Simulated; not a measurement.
# Ho2O2I2, r2SCAN: a self-consistent calculation at fixed positions

Program: an electronic-structure code (development build), plane waves with its own PAW datasets. The cell is a known structure type with other elements put in, then strained and with its atoms displaced. It was generated, and needn't be a real material.

## Input

Lengths are in Å, energies in eV and positions fractional. Keys for the starting density, mixing and convergence are left out.

```yaml
crystal:
  lattice:
    - [4.116225, -0.010095, -0.006793]
    - [-0.010095, 4.176652, 0.013072]
    - [-0.01496, 0.028787, 9.173794]
  atoms:
    - { symbol: Ho, position: [0.000905, 0.483115, 0.135997] }
    - { symbol: Ho, position: [0.500026, 0.000793, 0.865352] }
    - { symbol: O, position: [0.999218, 0.997684, 0.002203] }
    - { symbol: O, position: [0.512515, 0.484269, 0.981384] }
    - { symbol: I, position: [0.993612, 0.50776, 0.661852] }
    - { symbol: I, position: [0.482359, 0.993253, 0.327015] }
kpoints:
  mp_grid: { grid: [5, 4, 2], shift: [0.0, 0.0, 0.0] }
magnetization:
  spin_polarized: false
scf:
  occupations: { method: fermi_dirac }
  lower_state_search: standard
hamiltonian:
  pseudopotentials: { kind: paw }
  xc: r2scan
basis:
  ecutwfc: 500
```

## Result

- Free energy: -38859.0590 eV per cell, -6476.5098 eV per atom (its zero depends on the PAW datasets)
- Energy extrapolated to zero smearing: -38858.6997 eV per cell
- Valence electrons: 88
- k-points at the start of the run: 22
- Spin: not polarised

Electrons near each atom are the smooth valence density's integral over a sphere (radii in Å: Ho 1.40, O 0.95, I 1.40). The spheres may overlap, only waves up to 11 Å⁻¹ are summed, and the values aren't ionic charges.

| Atom | Electrons |
|---|---|
| Ho 1 | 18.66 |
| Ho 2 | 18.71 |
| O 3 | 5.63 |
| O 4 | 5.63 |
| I 5 | 15.10 |
| I 6 | 15.12 |

Long-wave Fourier components of the smooth valence density, as its integral over the cell times exp(-iG·r), in electrons:

| h k l | d, Å | Re | Im |
|---|---|---|---|
| 0 0 1 | 9.174 | 21.9 | -0.03 |
| 0 0 2 | 4.587 | -6.94 | 0.19 |
| 0 1 0 | 4.177 | 0.11 | -1.07 |
| 1 0 0 | 4.116 | 0.10 | -0.52 |
| 0 1 1 | 3.810 | -0.22 | -0.76 |
| 0 1 -1 | 3.792 | 2.11 | -3.46 |
| 1 0 -1 | 3.760 | 0.92 | 3.61 |
| 1 0 1 | 3.751 | -2.51 | -2.11 |
| 0 1 2 | 3.098 | -2.07 | 43.2 |
| 0 1 -2 | 3.079 | 0.29 | -44.3 |
| 1 0 -2 | 3.068 | -0.03 | 46.9 |
| 1 0 2 | 3.058 | 2.26 | -45.0 |
| 0 0 3 | 3.058 | 6.62 | 3.86 |
| 1 -1 0 | 2.939 | -37.2 | -0.97 |

This state isn't known to be the ground state.
